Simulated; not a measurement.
# NBa, PBE with spin-orbit coupling: a self-consistent calculation at fixed positions

Program: an electronic-structure code (development build), plane waves with its own PAW datasets. The cell is a known structure type with other elements put in, then strained and with its atoms displaced. It was generated, and needn't be a real material.

## Input

Lengths are in Å, energies in eV and positions fractional. Keys for the starting density, mixing and convergence are left out.

```yaml
crystal:
  lattice:
    - [0.053932, 2.575128, 2.641271]
    - [2.737703, -0.040728, 2.735932]
    - [2.650303, 2.582389, 0.046672]
  atoms:
    - { symbol: "N", position: [0.460325, 0.497418, 0.469732] }
    - { symbol: Ba, position: [0.972128, 0.054523, 0.98907] }
kpoints:
  mp_grid: { grid: [6, 6, 6], shift: [0.0, 0.0, 0.0] }
magnetization:
  noncollinear: true
  spin_orbit: true
scf:
  occupations: { method: fermi_dirac }
hamiltonian:
  pseudopotentials: { kind: paw_fr }
  xc: pbe
basis:
  ecutwfc: 420
```

## Result

- Free energy: -6337.7990 eV per cell, -3168.8995 eV per atom (its zero depends on the PAW datasets)
- Energy extrapolated to zero smearing: -6337.7656 eV per cell
- Valence electrons: 15
- k-points at the start of the run: 112
- Spin: spinor wavefunctions, with every site's spin moment under 0.01 μB

Electrons near each atom are the smooth valence density's integral over a sphere (radii in Å: N 1.02, Ba 1.40). The spheres may overlap, only waves up to 11 Å⁻¹ are summed, and the values aren't ionic charges.

| Atom | Electrons |
|---|---|
| N 1 | 4.68 |
| Ba 2 | 7.58 |

Long-wave Fourier components of the smooth valence density, as its integral over the cell times exp(-iG·r), in electrons:

| h k l | d, Å | Re | Im |
|---|---|---|---|
| 0 1 0 | 3.136 | -0.09 | -1.32 |
| 1 1 1 | 3.072 | 0.41 | -1.92 |
| 0 0 1 | 3.004 | 0.04 | -0.42 |
| 1 0 0 | 2.993 | 0.03 | -0.26 |
| 0 1 1 | 2.664 | 5.67 | -0.06 |
| 1 1 0 | 2.662 | 5.67 | 0.39 |
| 1 0 1 | 2.599 | 5.22 | 1.92 |
| 1 2 1 | 1.935 | 2.33 | 0.55 |
| 0 1 -1 | 1.876 | 2.27 | -0.54 |
| 1 -1 0 | 1.871 | 2.21 | 0.69 |
| 1 1 2 | 1.849 | 1.87 | 1.02 |
| 2 1 1 | 1.843 | 1.78 | 1.14 |
| 1 0 -1 | 1.835 | 2.15 | 0.15 |
| 1 2 0 | 1.635 | -1.15 | -0.40 |

This state isn't known to be the ground state.
